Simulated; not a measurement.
# Bi2Ag2Cs4, a composed functional: a self-consistent calculation at fixed positions

Program: an electronic-structure code (development build), plane waves with its own PAW datasets. The cell is a known structure type with other elements put in, at an estimated volume, with no exact symmetry. It was generated, and needn't be a real material.

## Input

Lengths are in Å, energies in eV and positions fractional. Keys for the starting density, mixing and convergence are left out.

```yaml
crystal:
  lattice:
    - [5.70572044, 4.64069443, 0.0778222]
    - [5.55939719, -4.45630688, 0.05719194]
    - [-0.08093191, -0.01558334, -6.49122496]
  atoms:
    - { symbol: Bi, position: [0.243286, 0.752564, 0.738664] }
    - { symbol: Bi, position: [0.766367, 0.218151, 0.252841] }
    - { symbol: Ag, position: [0.502921, 0.484157, 0.983999] }
    - { symbol: Ag, position: [0.510384, 0.491451, 0.511893] }
    - { symbol: Cs, position: [0.693004, 0.977869, 0.747048] }
    - { symbol: Cs, position: [0.312582, 0.00219, 0.240202] }
    - { symbol: Cs, position: [0.980159, 0.668465, 0.257365] }
    - { symbol: Cs, position: [0.009819, 0.33141, 0.765385] }
kpoints:
  mp_grid: { grid: [3, 3, 3], shift: [0.0, 0.0, 0.0] }
magnetization:
  spin_polarized: false
scf:
  occupations: { method: fermi_dirac, width: 0.1392 }
  lower_state_search: "off"
hamiltonian:
  pseudopotentials: { kind: paw }
  xc: { exchange: slater, correlation: pbe }
basis:
  ecutwfc: 420
```

## Result

- Free energy: -60553.0973 eV per cell, -7569.1372 eV per atom (its zero depends on the PAW datasets)
- Energy extrapolated to zero smearing: -60553.0756 eV per cell
- Valence electrons: 104
- k-points at the start of the run: 14
- Spin: not polarised

Electrons near each atom are the smooth valence density's integral over a sphere (radii in Å: Bi 1.40, Ag 1.40, Cs 1.40). The spheres may overlap, only waves up to 11 Å⁻¹ are summed, and the values aren't ionic charges.

| Atom | Electrons |
|---|---|
| Bi 1 | 12.89 |
| Bi 2 | 12.87 |
| Ag 3 | 17.91 |
| Ag 4 | 17.92 |
| Cs 5 | 6.66 |
| Cs 6 | 6.66 |
| Cs 7 | 6.66 |
| Cs 8 | 6.66 |

Long-wave Fourier components of the smooth valence density, as its integral over the cell times exp(-iG·r), in electrons:

| h k l | d, Å | Re | Im |
|---|---|---|---|
| 1 0 0 | 7.189 | -24.2 | 1.96 |
| 0 1 0 | 6.965 | -24.9 | -1.55 |
| 0 0 1 | 6.490 | -0.56 | 2.97 |
| 1 1 0 | 5.629 | 45.6 | 2.21 |
| 1 0 -1 | 4.863 | -13.4 | 2.71 |
| 0 1 -1 | 4.777 | 13.8 | 2.88 |
| 1 0 1 | 4.773 | 13.6 | -3.92 |
| 0 1 1 | 4.720 | -13.5 | -6.94 |
| 1 -1 0 | 4.547 | 1.78 | -0.90 |
| 1 1 -1 | 4.304 | -1.09 | -2.16 |
| 1 1 1 | 4.202 | -1.35 | 2.97 |
| 1 -1 -1 | 3.731 | 12.7 | -2.28 |
| 1 -1 1 | 3.717 | -11.4 | 2.75 |
| 2 0 0 | 3.594 | 11.6 | -0.53 |

This state isn't known to be the ground state.
